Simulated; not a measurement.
# Cl8Ti2, PBE: a self-consistent calculation at fixed positions

Program: an electronic-structure code (development build), plane waves with its own PAW datasets. The cell is a known structure type with other elements put in, at an estimated volume. It was generated, and needn't be a real material.

## Input

Lengths are in Å, energies in eV and positions fractional. Keys for the starting density, mixing and convergence are left out.

```yaml
crystal:
  lattice:
    - [5.721425, 3.495272, 0.0]
    - [5.721425, -3.495272, 0.0]
    - [0.06736, 0.0, -5.93747]
  atoms:
    - { symbol: Cl, position: [0.25769, 0.99429, 0.6023] }
    - { symbol: Cl, position: [0.00571, 0.74231, 0.8977] }
    - { symbol: Cl, position: [0.74231, 0.00571, 0.3977] }
    - { symbol: Cl, position: [0.99429, 0.25769, 0.1023] }
    - { symbol: Cl, position: [0.49573, 0.27109, 0.92442] }
    - { symbol: Cl, position: [0.72891, 0.50427, 0.57558] }
    - { symbol: Cl, position: [0.50427, 0.72891, 0.07558] }
    - { symbol: Cl, position: [0.27109, 0.49573, 0.42442] }
    - { symbol: Ti, position: [0.3392, 0.6608, 0.75] }
    - { symbol: Ti, position: [0.6608, 0.3392, 0.25] }
kpoints:
  mp_grid: { grid: [3, 3, 3], shift: [0.5, 0.5, 0.5] }
magnetization:
  spin_polarized: false
scf:
  occupations: { method: fermi_dirac }
  lower_state_search: "off"
hamiltonian:
  pseudopotentials: { kind: paw }
  xc: pbe
basis:
  ecutwfc: 420
```

## Result

- Free energy: -13650.6057 eV per cell, -1365.0606 eV per atom (its zero depends on the PAW datasets)
- Energy extrapolated to zero smearing: -13650.6056 eV per cell
- Valence electrons: 80
- k-points at the start of the run: 10
- Spin: not polarised

Electrons near each atom are the smooth valence density's integral over a sphere (radii in Å: Cl 1.28, Ti 1.40). The spheres may overlap, only waves up to 11 Å⁻¹ are summed, and the values aren't ionic charges.

| Atom | Electrons |
|---|---|
| Cl 1 | 6.19 |
| Cl 2 | 6.19 |
| Cl 3 | 6.19 |
| Cl 4 | 6.19 |
| Cl 5 | 6.23 |
| Cl 6 | 6.23 |
| Cl 7 | 6.23 |
| Cl 8 | 6.23 |
| Ti 9 | 11.07 |
| Ti 10 | 11.07 |

Long-wave Fourier components of the smooth valence density, as the integral over the cell of the density times exp(-iG·r), in electrons:

| h k l | d, Å | Re | Im |
|---|---|---|---|
| 0 1 0 | 5.965 | -12.8 | 0.00 |
| 1 0 0 | 5.965 | -12.8 | 0.00 |
| 1 1 0 | 5.721 | 22.2 | 0.00 |
| 0 1 1 | 4.221 | -17.5 | 0.00 |
| 1 0 1 | 4.221 | 17.5 | 0.00 |
| 0 1 -1 | 4.196 | 16.0 | 0.00 |
| 1 0 -1 | 4.196 | -16.0 | 0.00 |
| 1 -1 0 | 3.495 | -5.87 | 0.00 |
| 1 2 0 | 3.348 | -8.74 | 0.00 |
| 2 1 0 | 3.348 | -8.74 | 0.00 |
| 1 -1 1 | 3.012 | 1.78 | 0.00 |
| 1 -1 -1 | 3.012 | -1.78 | 0.00 |
| 0 2 0 | 2.983 | -5.95 | 0.00 |
| 2 0 0 | 2.983 | -5.95 | 0.00 |

This state isn't known to be the ground state.
